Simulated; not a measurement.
# Cl8Os2, r2SCAN: a self-consistent calculation at fixed positions

Program: an electronic-structure code (development build), plane waves with its own PAW datasets. The cell is a crystal's, with a point defect. It was generated, and needn't be a real material.

## Input

Lengths are in Å, energies in eV and positions fractional. Keys for the starting density, mixing and convergence are left out.

```yaml
crystal:
  lattice:
    - [4.05607, 4.248833, -0.008265]
    - [4.078761, -4.263375, -3.654709]
    - [-4.062612, 4.262132, -3.635272]
  atoms:
    - { symbol: Cl, position: [0.191837, 0.160516, 0.342781] }
    - { symbol: Cl, position: [0.183091, 0.653828, 0.839887] }
    - { symbol: Cl, position: [0.807438, 0.352666, 0.178778] }
    - { symbol: Cl, position: [0.819751, 0.861453, 0.643173] }
    - { symbol: Os, position: [0.001298, 0.003814, 0.986668] }
    - { symbol: Cl, position: [0.010688, 0.500914, 0.501485] }
    - { symbol: Cl, position: [0.278693, 0.65342, 0.362006] }
    - { symbol: Cl, position: [0.286972, 0.160214, 0.870816] }
    - { symbol: Cl, position: [0.719112, 0.856542, 0.145222] }
    - { symbol: Os, position: [0.716268, 0.358593, 0.64764] }
kpoints:
  mp_grid: { grid: [3, 3, 3], shift: [0.0, 0.5, 0.0] }
magnetization:
  spin_polarized: false
scf:
  occupations: { method: fermi_dirac }
  lower_state_search: "off"
hamiltonian:
  pseudopotentials: { kind: paw }
  xc: r2scan
total_charge: -1
basis:
  ecutwfc: 500
```

## Result

- Free energy: -31451.8482 eV per cell, -3145.1848 eV per atom (its zero depends on the PAW datasets)
- Energy extrapolated to zero smearing: -31451.6498 eV per cell
- Valence electrons: 89
- k-points at the start of the run: 14
- Spin: not polarised

Electrons near each atom are the smooth valence density's integral over a sphere (radii in Å: Cl 1.28, Os 1.40). The spheres may overlap, only waves up to 11 Å⁻¹ are summed, and the values aren't ionic charges.

| Atom | Electrons |
|---|---|
| Cl 1 | 6.21 |
| Cl 2 | 6.20 |
| Cl 3 | 6.20 |
| Cl 4 | 6.20 |
| Os 5 | 14.72 |
| Cl 6 | 6.36 |
| Cl 7 | 6.23 |
| Cl 8 | 6.29 |
| Cl 9 | 6.20 |
| Os 10 | 14.30 |

Long-wave Fourier components of the smooth valence density, as its integral over the cell times exp(-iG·r), in electrons:

| h k l | d, Å | Re | Im |
|---|---|---|---|
| 0 1 0 | 6.208 | 2.84 | -6.61 |
| 0 0 1 | 6.189 | 2.26 | 6.45 |
| 0 1 -1 | 5.888 | 19.9 | 5.67 |
| 1 0 0 | 5.868 | 21.7 | 6.81 |
| 1 0 1 | 4.316 | 2.07 | -4.45 |
| 1 -1 0 | 4.312 | 2.79 | -5.03 |
| 1 -1 1 | 4.256 | 29.0 | 0.14 |
| 1 1 0 | 4.218 | 13.0 | -2.17 |
| 1 0 -1 | 4.202 | 12.1 | -4.50 |
| 1 1 -1 | 4.063 | 11.1 | -4.88 |
| 0 1 1 | 3.645 | 21.2 | -0.23 |
| 0 2 -1 | 3.461 | 11.3 | -5.53 |
| 0 1 -2 | 3.451 | 12.2 | -2.67 |
| 0 2 0 | 3.104 | 2.83 | 5.98 |

This state isn't known to be the ground state.
